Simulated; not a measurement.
# Al6Ni4La2, r2SCAN: a self-consistent calculation at fixed positions

Program: an electronic-structure code (development build), plane waves with its own PAW datasets. The cell is a slab in vacuum. It was generated, and needn't be a real material.

## Input

Lengths are in Å, energies in eV and positions fractional. Keys for the starting density, mixing and convergence are left out.

```yaml
crystal:
  lattice:
    - [5.255359, 0.0, 0.0]
    - [0.139433, -6.675644, 0.0]
    - [0.0, 0.0, 21.98264138]
  atoms:
    - { symbol: Al, position: [0.780111, 0.983252, 0.41786216] }
    - { symbol: Al, position: [0.18629, 0.197165, 0.42638327] }
    - { symbol: Al, position: [0.209322, 0.693112, 0.54739825] }
    - { symbol: Al, position: [0.770944, 0.727818, 0.57483991] }
    - { symbol: Ni, position: [0.020227, 0.461129, 0.60205436] }
    - { symbol: Ni, position: [0.477742, 0.944779, 0.52175197] }
    - { symbol: Ni, position: [0.951836, 0.006263, 0.50436475] }
    - { symbol: Ni, position: [0.487914, 0.511782, 0.61333127] }
    - { symbol: Al, position: [0.757744, 0.198497, 0.56118773] }
    - { symbol: Al, position: [0.287556, 0.26505, 0.54754113] }
    - { symbol: La, position: [0.752563, 0.475948, 0.45741709] }
    - { symbol: La, position: [0.224492, 0.67518, 0.38666873] }
kpoints:
  mp_grid: { grid: [4, 3, 1], shift: [0.0, 0.0, 0.0] }
magnetization:
  spin_polarized: false
scf:
  occupations: { method: fermi_dirac }
  lower_state_search: "off"
hamiltonian:
  pseudopotentials: { kind: paw }
  xc: r2scan
efield:
  axis: 3
  dipole_correction: true
basis:
  ecutwfc: 500
```

## Result

- Free energy: -39150.0997 eV per cell, -3262.5083 eV per atom (its zero depends on the PAW datasets)
- Energy extrapolated to zero smearing: -39149.9632 eV per cell
- Valence electrons: 112
- k-points at the start of the run: 7
- Spin: not polarised

Electrons near each atom are the smooth valence density's integral over a sphere (radii in Å: Al 1.40, Ni 1.38, La 1.40). The spheres may overlap, only waves up to 11 Å⁻¹ are summed, and the values aren't ionic charges.

| Atom | Electrons |
|---|---|
| Al 1 | 2.20 |
| Al 2 | 2.03 |
| Al 3 | 2.49 |
| Al 4 | 2.43 |
| Ni 5 | 17.91 |
| Ni 6 | 17.77 |
| Ni 7 | 18.10 |
| Ni 8 | 17.61 |
| Al 9 | 2.58 |
| Al 10 | 2.36 |
| La 11 | 8.30 |
| La 12 | 8.20 |

Long-wave Fourier components of the smooth valence density, as its integral over the cell times exp(-iG·r), in electrons:

| h k l | d, Å | Re | Im |
|---|---|---|---|
| 0 0 1 | 21.983 | -98.1 | 16.9 |
| 0 0 2 | 10.991 | 63.2 | -27.5 |
| 0 0 3 | 7.327 | -23.9 | 27.9 |
| 0 1 0 | 6.676 | -10.4 | 6.65 |
| 0 1 1 | 6.388 | 6.59 | -20.4 |
| 0 1 -1 | 6.388 | -2.01 | 9.56 |
| 0 1 2 | 5.706 | 12.1 | 24.2 |
| 0 1 -2 | 5.706 | 23.9 | -18.9 |
| 0 0 4 | 5.496 | -3.26 | -18.6 |
| 1 0 0 | 5.254 | 2.14 | -0.28 |
| 1 0 1 | 5.110 | -3.11 | -5.46 |
| 1 0 -1 | 5.110 | -1.89 | 2.23 |
| 0 1 3 | 4.935 | -36.7 | -15.9 |
| 0 1 -3 | 4.935 | -44.2 | 15.2 |

This state isn't known to be the ground state.
